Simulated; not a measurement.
# Cr6Sn2N2, PBE: a self-consistent calculation at fixed positions

Program: an electronic-structure code (development build), plane waves with its own PAW datasets. The cell is a known structure type with other elements put in, then strained and with its atoms displaced. It was generated, and needn't be a real material.

## Input

Lengths are in Å, energies in eV and positions fractional. Keys for the starting density, mixing and convergence are left out.

```yaml
crystal:
  lattice:
    - [5.635147, 0.040689, -0.013433]
    - [0.040689, 5.583836, 0.084074]
    - [-0.010027, 0.062754, 4.224848]
  atoms:
    - { symbol: Cr, position: [0.20285, 0.699305, 0.057433] }
    - { symbol: Cr, position: [0.708418, 0.806583, 0.929423] }
    - { symbol: Cr, position: [0.799352, 0.304063, 0.070373] }
    - { symbol: Cr, position: [0.303941, 0.204905, 0.940959] }
    - { symbol: Sn, position: [0.999749, 0.502104, 0.556456] }
    - { symbol: Sn, position: [0.491442, 0.999181, 0.443626] }
    - { symbol: Cr, position: [0.985502, 0.002949, 0.49751] }
    - { symbol: Cr, position: [0.496573, 0.499658, 0.503663] }
    - { symbol: "N", position: [0.997217, 0.992776, 0.00057] }
    - { symbol: "N", position: [0.494265, 0.50887, 0.010808] }
kpoints:
  mp_grid: { grid: [3, 3, 4], shift: [0.5, 0.0, 0.5] }
magnetization:
  spin_polarized: false
scf:
  occupations: { method: fermi_dirac }
  lower_state_search: "off"
hamiltonian:
  pseudopotentials: { kind: paw }
  xc: pbe
basis:
  ecutwfc: 420
```

## Result

- Free energy: -33082.3947 eV per cell, -3308.2395 eV per atom (its zero depends on the PAW datasets)
- Energy extrapolated to zero smearing: -33082.1639 eV per cell
- Valence electrons: 122
- k-points at the start of the run: 18
- Spin: not polarised

Electrons near each atom are the smooth valence density's integral over a sphere (radii in Å: Cr 1.40, Sn 1.40, N 1.02). The spheres may overlap, only waves up to 11 Å⁻¹ are summed, and the values aren't ionic charges.

| Atom | Electrons |
|---|---|
| Cr 1 | 13.80 |
| Cr 2 | 13.72 |
| Cr 3 | 13.64 |
| Cr 4 | 13.62 |
| Sn 5 | 12.59 |
| Sn 6 | 12.59 |
| Cr 7 | 13.54 |
| Cr 8 | 13.54 |
| N 9 | 4.97 |
| N 10 | 4.97 |

Long-wave Fourier components of the smooth valence density, as its integral over the cell times exp(-iG·r), in electrons:

| h k l | d, Å | Re | Im |
|---|---|---|---|
| 1 0 0 | 5.635 | 0.05 | 0.40 |
| 0 1 0 | 5.582 | -0.23 | 0.20 |
| 0 0 1 | 4.223 | 7.42 | -0.08 |
| 1 1 0 | 3.995 | 5.53 | 2.13 |
| 1 -1 0 | 3.937 | 5.59 | 0.91 |
| 0 1 1 | 3.417 | -1.46 | -0.95 |
| 1 0 -1 | 3.388 | 0.31 | -2.08 |
| 1 0 1 | 3.371 | -0.11 | 0.55 |
| 0 1 -1 | 3.320 | 1.06 | 1.51 |
| 1 1 1 | 2.928 | -1.48 | -12.6 |
| 1 -1 -1 | 2.916 | 0.28 | -13.8 |
| 1 1 -1 | 2.877 | 1.02 | 14.0 |
| 1 -1 1 | 2.845 | -0.69 | 12.1 |
| 2 0 0 | 2.817 | 9.88 | 4.61 |

This state isn't known to be the ground state.
